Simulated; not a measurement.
# LiB2Os3, HSE06: a self-consistent calculation at fixed positions

Program: an electronic-structure code (development build), plane waves with its own PAW datasets. The cell is a known structure type with other elements put in, at an estimated volume. It was generated, and needn't be a real material.

## Input

Lengths are in Å, energies in eV and positions fractional. Keys for the starting density, mixing and convergence are left out.

```yaml
crystal:
  lattice:
    - [5.308473, 0.0, 0.0]
    - [-2.654236, 4.597274, 0.0]
    - [0.0, 0.0, 2.860405]
  atoms:
    - { symbol: Li, position: [0.0, 0.0, 0.0] }
    - { symbol: B, position: [0.3333, 0.6667, 0.0] }
    - { symbol: B, position: [0.6666, 0.3333, 0.0] }
    - { symbol: Os, position: [0.5, 0.0, 0.5] }
    - { symbol: Os, position: [0.5, 0.5, 0.5] }
    - { symbol: Os, position: [0.0, 0.5, 0.5] }
kpoints:
  mp_grid: { grid: [2, 2, 4], shift: [0, 0, 0] }
magnetization:
  spin_polarized: false
scf:
  occupations: { method: fermi_dirac, width: 0.0281 }
hamiltonian:
  pseudopotentials: { kind: paw }
  xc: hse06
basis:
  ecutwfc: 420
```

## Result

The hybrid ran on the mesh above. Its free energy and density were then corrected to a 4×4×6 mesh, by adding the change that a PBE run showed between the two meshes.

- Free energy: -34672.5895 eV per cell, -5778.7649 eV per atom (its zero depends on the PAW datasets)
- Valence electrons: 57
- k-points at the start of the run: 9
- Spin: not polarised

Electrons near each atom are the smooth valence density's integral over a sphere (radii in Å: Li 1.40, B 1.15, Os 1.40). The spheres may overlap, only waves up to 11 Å⁻¹ are summed, and the values aren't ionic charges.

| Atom | Electrons |
|---|---|
| Li 1 | 2.76 |
| B 2 | 3.81 |
| B 3 | 3.81 |
| Os 4 | 15.47 |
| Os 5 | 15.49 |
| Os 6 | 15.49 |

Long-wave Fourier components of the smooth valence density, as its integral over the cell times exp(-iG·r), in electrons:

| h k l | d, Å | Re | Im |
|---|---|---|---|
| 0 1 0 | 4.597 | -12.2 | 0.00 |
| 1 -1 0 | 4.597 | -12.1 | 0.00 |
| 1 0 0 | 4.597 | -12.1 | 0.00 |
| 0 0 1 | 2.860 | -21.3 | 0.00 |
| 1 1 0 | 2.654 | -4.04 | 0.00 |
| 1 -2 0 | 2.654 | -4.04 | 0.00 |
| 2 -1 0 | 2.654 | -4.04 | 0.00 |
| 0 1 1 | 2.429 | 7.67 | 0.00 |
| 0 1 -1 | 2.429 | 7.67 | 0.00 |
| 1 -1 1 | 2.429 | 7.65 | 0.00 |
| 1 -1 -1 | 2.429 | 7.65 | 0.00 |
| 1 0 1 | 2.429 | 7.65 | 0.00 |
| 1 0 -1 | 2.429 | 7.65 | 0.00 |
| 0 2 0 | 2.299 | 20.1 | 0.00 |

This state isn't known to be the ground state.
